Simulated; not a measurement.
# Fe4NPt3Mn, PBE +U: a self-consistent calculation at fixed positions

Program: an electronic-structure code (development build), plane waves with its own PAW datasets. The cell is a stack of two films. It was generated, and needn't be a real material.

## Input

Lengths are in Å, energies in eV and positions fractional. Keys for the starting density, mixing and convergence are left out.

```yaml
crystal:
  lattice:
    - [3.854338, 0.001987, -0.003851]
    - [0.001987, 3.85743, 0.001691]
    - [-0.00851, 0.003736, 8.503263]
  atoms:
    - { symbol: Fe, position: [0.324738, 0.757236, 0.171478] }
    - { symbol: Fe, position: [0.785158, 0.747092, 0.377572] }
    - { symbol: Fe, position: [0.314667, 0.224861, 0.376117] }
    - { symbol: Fe, position: [0.795383, 0.236635, 0.172351] }
    - { symbol: "N", position: [0.05975, 0.491856, 0.063139] }
    - { symbol: Pt, position: [0.840533, 0.439525, 0.599476] }
    - { symbol: Pt, position: [0.337208, 0.42448, 0.833473] }
    - { symbol: Pt, position: [0.827327, 0.937925, 0.842178] }
    - { symbol: Mn, position: [0.338393, 0.922579, 0.599839] }
kpoints:
  mp_grid: { grid: [5, 5, 2], shift: [0.5, 0.0, 0.0] }
magnetization:
  spin_polarized: false
scf:
  occupations: { method: fermi_dirac, width: 0.0363 }
hamiltonian:
  pseudopotentials: { kind: paw }
  xc: pbe
  hubbard:
    projectors: all-electron-ortho-atomic
    sites:
      - { species: Fe, l: d, u_eff: 1.01 }
      - { species: Mn, l: d, u_eff: 1.72 }
basis:
  ecutwfc: 420
```

## Result

- Free energy: -59762.1231 eV per cell, -6640.2359 eV per atom (its zero depends on the PAW datasets)
- Energy extrapolated to zero smearing: -59762.0826 eV per cell
- Valence electrons: 138
- k-points at the start of the run: 26
- Spin: not polarised

Electrons near each atom are the smooth valence density's integral over a sphere (radii in Å: Fe 1.40, N 1.02, Pt 1.40, Mn 1.40). The spheres may overlap, only waves up to 11 Å⁻¹ are summed, and the values aren't ionic charges.

| Atom | Electrons |
|---|---|
| Fe 1 | 16.19 |
| Fe 2 | 15.92 |
| Fe 3 | 15.76 |
| Fe 4 | 16.26 |
| N 5 | 4.98 |
| Pt 6 | 17.11 |
| Pt 7 | 16.97 |
| Pt 8 | 16.88 |
| Mn 9 | 14.57 |

Eigenvalues of the Hubbard occupation matrices (for one spin):

- Fe 1 3d: 0.58 0.66 0.69 0.73 0.76
- Fe 2 3d: 0.64 0.65 0.69 0.70 0.76
- Fe 3 3d: 0.64 0.66 0.69 0.70 0.76
- Fe 4 3d: 0.56 0.69 0.70 0.72 0.76
- Mn 9 3d: 0.48 0.53 0.58 0.65 0.70

Long-wave Fourier components of the smooth valence density, as its integral over the cell times exp(-iG·r), in electrons:

| h k l | d, Å | Re | Im |
|---|---|---|---|
| 0 0 1 | 8.503 | -10.6 | -3.27 |
| 0 0 2 | 4.252 | -15.7 | 1.53 |
| 0 1 0 | 3.857 | -1.59 | -0.34 |
| 1 0 0 | 3.854 | -0.79 | 1.61 |
| 0 1 1 | 3.514 | -1.50 | -3.07 |
| 1 0 -1 | 3.513 | 2.86 | -3.08 |
| 0 1 -1 | 3.512 | -2.43 | 0.79 |
| 1 0 1 | 3.508 | 3.30 | 0.34 |
| 1 0 -2 | 2.858 | 5.45 | 2.76 |
| 0 1 2 | 2.858 | -1.32 | 5.30 |
| 0 1 -2 | 2.856 | -3.67 | -2.97 |
| 1 0 2 | 2.853 | 2.38 | -3.27 |
| 0 0 3 | 2.834 | -20.0 | 4.13 |
| 1 1 0 | 2.728 | -4.83 | -1.52 |

This state isn't known to be the ground state.
